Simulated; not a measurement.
# Cs2InBaF6, PBE: a self-consistent calculation at fixed positions

Program: an electronic-structure code (development build), plane waves with its own PAW datasets. The cell is a known structure type with other elements put in, at an estimated volume. It was generated, and needn't be a real material.

## Input

Lengths are in Å, energies in eV and positions fractional. Keys for the starting density, mixing and convergence are left out.

```yaml
crystal:
  lattice:
    - [0.0, 4.545347, 4.545347]
    - [4.545347, 0.0, 4.545347]
    - [4.545347, 4.545347, 0.0]
  atoms:
    - { symbol: Cs, position: [0.25, 0.25, 0.25] }
    - { symbol: Cs, position: [0.75, 0.75, 0.75] }
    - { symbol: In, position: [0.0, 0.0, 0.0] }
    - { symbol: Ba, position: [0.5, 0.5, 0.5] }
    - { symbol: F, position: [0.771, 0.229, 0.229] }
    - { symbol: F, position: [0.229, 0.771, 0.229] }
    - { symbol: F, position: [0.229, 0.771, 0.771] }
    - { symbol: F, position: [0.771, 0.229, 0.771] }
    - { symbol: F, position: [0.229, 0.229, 0.771] }
    - { symbol: F, position: [0.771, 0.771, 0.229] }
kpoints:
  mp_grid: { grid: [4, 4, 4], shift: [0.0, 0.0, 0.0] }
magnetization:
  spin_polarized: false
scf:
  occupations: { method: gaussian, width: 0.0256 }
  lower_state_search: "off"
hamiltonian:
  pseudopotentials: { kind: paw }
  xc: pbe
basis:
  ecutwfc: 420
```

## Result

- Free energy: -27748.6892 eV per cell, -2774.8689 eV per atom (its zero depends on the PAW datasets)
- Energy extrapolated to zero smearing: -27748.6860 eV per cell
- Valence electrons: 83
- k-points at the start of the run: 8
- Spin: not polarised

Electrons near each atom are the smooth valence density's integral over a sphere (radii in Å: Cs 1.40, In 1.40, Ba 1.40, F 0.96). The spheres may overlap, only waves up to 11 Å⁻¹ are summed, and the values aren't ionic charges.

| Atom | Electrons |
|---|---|
| Cs 1 | 6.71 |
| Cs 2 | 6.71 |
| In 3 | 11.88 |
| Ba 4 | 7.51 |
| F 5 | 6.73 |
| F 6 | 6.73 |
| F 7 | 6.73 |
| F 8 | 6.73 |
| F 9 | 6.73 |
| F 10 | 6.73 |

Long-wave Fourier components of the smooth valence density, as its integral over the cell times exp(-iG·r), in electrons:

| h k l | d, Å | Re | Im |
|---|---|---|---|
| 0 0 1 | 5.248 | 8.93 | 0.00 |
| 0 1 0 | 5.248 | 8.93 | 0.00 |
| 1 0 0 | 5.248 | 8.93 | 0.00 |
| 1 1 1 | 5.248 | 8.93 | 0.00 |
| 0 1 1 | 4.545 | 18.4 | 0.00 |
| 1 0 1 | 4.545 | 18.4 | 0.00 |
| 1 1 0 | 4.545 | 18.4 | 0.00 |
| 0 1 -1 | 3.214 | 8.05 | 0.00 |
| 1 0 -1 | 3.214 | 8.05 | 0.00 |
| 1 1 2 | 3.214 | 8.05 | 0.00 |
| 1 -1 0 | 3.214 | 8.05 | 0.00 |
| 1 2 1 | 3.214 | 8.05 | 0.00 |
| 2 1 1 | 3.214 | 8.05 | 0.00 |
| 0 1 2 | 2.741 | 2.76 | 0.00 |

This state isn't known to be the ground state.
